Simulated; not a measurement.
# Mo2Rh6, a composed functional: a self-consistent calculation at fixed positions

Program: an electronic-structure code (development build), plane waves with its own PAW datasets. The cell is a slab in vacuum. It was generated, and needn't be a real material.

## Input

Lengths are in Å, energies in eV and positions fractional. Keys for the starting density, mixing and convergence are left out.

```yaml
crystal:
  lattice:
    - [6.818908, 0.0, 0.0]
    - [-2.035522, 5.03769, 0.0]
    - [0.0, 0.0, 19.16588892]
  atoms:
    - { symbol: Mo, position: [0.802556, 0.416483, 0.46148971] }
    - { symbol: Mo, position: [0.419554, 0.694776, 0.4530789] }
    - { symbol: Rh, position: [0.596067, 0.033243, 0.55650374] }
    - { symbol: Rh, position: [0.387302, 0.18797, 0.44349626] }
    - { symbol: Rh, position: [0.567661, 0.558654, 0.54386074] }
    - { symbol: Rh, position: [0.122045, 0.219384, 0.49890783] }
    - { symbol: Rh, position: [0.832851, 0.947043, 0.4487874] }
    - { symbol: Rh, position: [0.114581, 0.76856, 0.52429816] }
kpoints:
  mp_grid: { grid: [3, 4, 1], shift: [0.0, 0.0, 0.0] }
magnetization:
  spin_polarized: false
scf:
  occupations: { method: fermi_dirac }
  lower_state_search: "off"
hamiltonian:
  pseudopotentials: { kind: paw }
  xc: { exchange: { rpw86: 0.66, b88: 0.34 }, correlation: pbesol }
efield:
  axis: 3
  dipole_correction: true
basis:
  ecutwfc: 420
```

## Result

- Free energy: -48658.0129 eV per cell, -6082.2516 eV per atom (its zero depends on the PAW datasets)
- Energy extrapolated to zero smearing: -48657.7641 eV per cell
- Valence electrons: 130
- k-points at the start of the run: 7
- Spin: not polarised

Electrons near each atom are the smooth valence density's integral over a sphere (radii in Å: Mo 1.40, Rh 1.40). The spheres may overlap, only waves up to 11 Å⁻¹ are summed, and the values aren't ionic charges.

| Atom | Electrons |
|---|---|
| Mo 1 | 12.50 |
| Mo 2 | 12.72 |
| Rh 3 | 16.08 |
| Rh 4 | 16.52 |
| Rh 5 | 16.39 |
| Rh 6 | 16.79 |
| Rh 7 | 16.46 |
| Rh 8 | 16.16 |

Long-wave Fourier components of the smooth valence density, as its integral over the cell times exp(-iG·r), in electrons:

| h k l | d, Å | Re | Im |
|---|---|---|---|
| 0 0 1 | 19.166 | -123 | -5.58 |
| 0 0 2 | 9.583 | 105 | 9.89 |
| 0 0 3 | 6.389 | -79.2 | -12.1 |
| 1 0 0 | 6.322 | -14.5 | 3.20 |
| 1 0 1 | 6.004 | 11.1 | -4.98 |
| 1 0 -1 | 6.004 | 13.9 | 0.27 |
| 1 0 2 | 5.277 | -4.73 | 4.84 |
| 1 0 -2 | 5.277 | -9.39 | -4.82 |
| 0 1 0 | 5.038 | 10.7 | -1.39 |
| 1 -1 0 | 4.945 | 9.80 | 0.61 |
| 0 1 1 | 4.872 | -13.6 | -0.11 |
| 0 1 -1 | 4.872 | -5.58 | 2.60 |
| 0 0 4 | 4.792 | 50.5 | 12.1 |
| 1 -1 1 | 4.788 | -9.75 | -4.95 |

This state isn't known to be the ground state.
